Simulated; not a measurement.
# Ga2Cs2S4Ag, PBE: a self-consistent calculation at fixed positions

Program: an electronic-structure code (development build), plane waves with its own PAW datasets. The cell is a crystal's, with a point defect. It was generated, and needn't be a real material.

## Input

Lengths are in Å, energies in eV and positions fractional. Keys for the starting density, mixing and convergence are left out.

```yaml
crystal:
  lattice:
    - [3.819922, 6.388546, -0.025638]
    - [3.80818, -6.381407, 0.009794]
    - [2.38102, 0.017982, -5.633726]
  atoms:
    - { symbol: Ga, position: [0.990128, 0.0019, 0.767484] }
    - { symbol: Ga, position: [0.007838, 0.986968, 0.246627] }
    - { symbol: Cs, position: [0.329572, 0.636805, 0.721632] }
    - { symbol: Cs, position: [0.650398, 0.373533, 0.268026] }
    - { symbol: S, position: [0.27687, 0.09206, 0.897198] }
    - { symbol: S, position: [0.920238, 0.731086, 0.584546] }
    - { symbol: S, position: [0.719313, 0.911056, 0.077827] }
    - { symbol: S, position: [0.086256, 0.278097, 0.412191] }
    - { symbol: Ag, position: [0.097618, 0.633475, 0.353713] }
kpoints:
  mp_grid: { grid: [3, 3, 3], shift: [0.0, 0.5, 0.5] }
magnetization:
  spin_polarized: false
scf:
  occupations: { method: gaussian, width: 0.0237 }
  lower_state_search: "off"
hamiltonian:
  pseudopotentials: { kind: paw }
  xc: pbe
basis:
  ecutwfc: 420
```

## Result

- Free energy: -30111.7529 eV per cell, -3345.7503 eV per atom (its zero depends on the PAW datasets)
- Energy extrapolated to zero smearing: -30111.7521 eV per cell
- Valence electrons: 87
- k-points at the start of the run: 14
- Spin: not polarised

Electrons near each atom are the smooth valence density's integral over a sphere (radii in Å: Ga 1.40, Cs 1.40, S 1.32, Ag 1.40). The spheres may overlap, only waves up to 11 Å⁻¹ are summed, and the values aren't ionic charges.

| Atom | Electrons |
|---|---|
| Ga 1 | 12.37 |
| Ga 2 | 12.21 |
| Cs 3 | 6.69 |
| Cs 4 | 6.70 |
| S 5 | 5.35 |
| S 6 | 5.58 |
| S 7 | 5.36 |
| S 8 | 5.34 |
| Ag 9 | 18.24 |

Long-wave Fourier components of the smooth valence density, as its integral over the cell times exp(-iG·r), in electrons:

| h k l | d, Å | Re | Im |
|---|---|---|---|
| 1 -1 0 | 6.385 | 10.6 | -4.66 |
| 0 1 0 | 6.153 | 9.81 | 13.7 |
| 1 0 0 | 6.151 | 37.0 | -10.3 |
| 0 0 1 | 5.629 | -10.5 | -12.9 |
| 1 0 1 | 5.127 | -10.5 | -3.50 |
| 0 1 1 | 5.108 | 17.1 | 2.10 |
| 1 -1 1 | 4.234 | 4.49 | 13.5 |
| 1 -1 -1 | 4.211 | 17.0 | -9.00 |
| 1 1 1 | 3.698 | 10.4 | -7.49 |
| 1 -2 0 | 3.640 | 32.5 | 12.1 |
| 2 -1 0 | 3.639 | 12.6 | 5.88 |
| 0 1 -1 | 3.589 | 11.7 | -14.7 |
| 1 0 -1 | 3.582 | -12.4 | 14.4 |
| 1 1 0 | 3.510 | 17.0 | 15.1 |

This state isn't known to be the ground state.
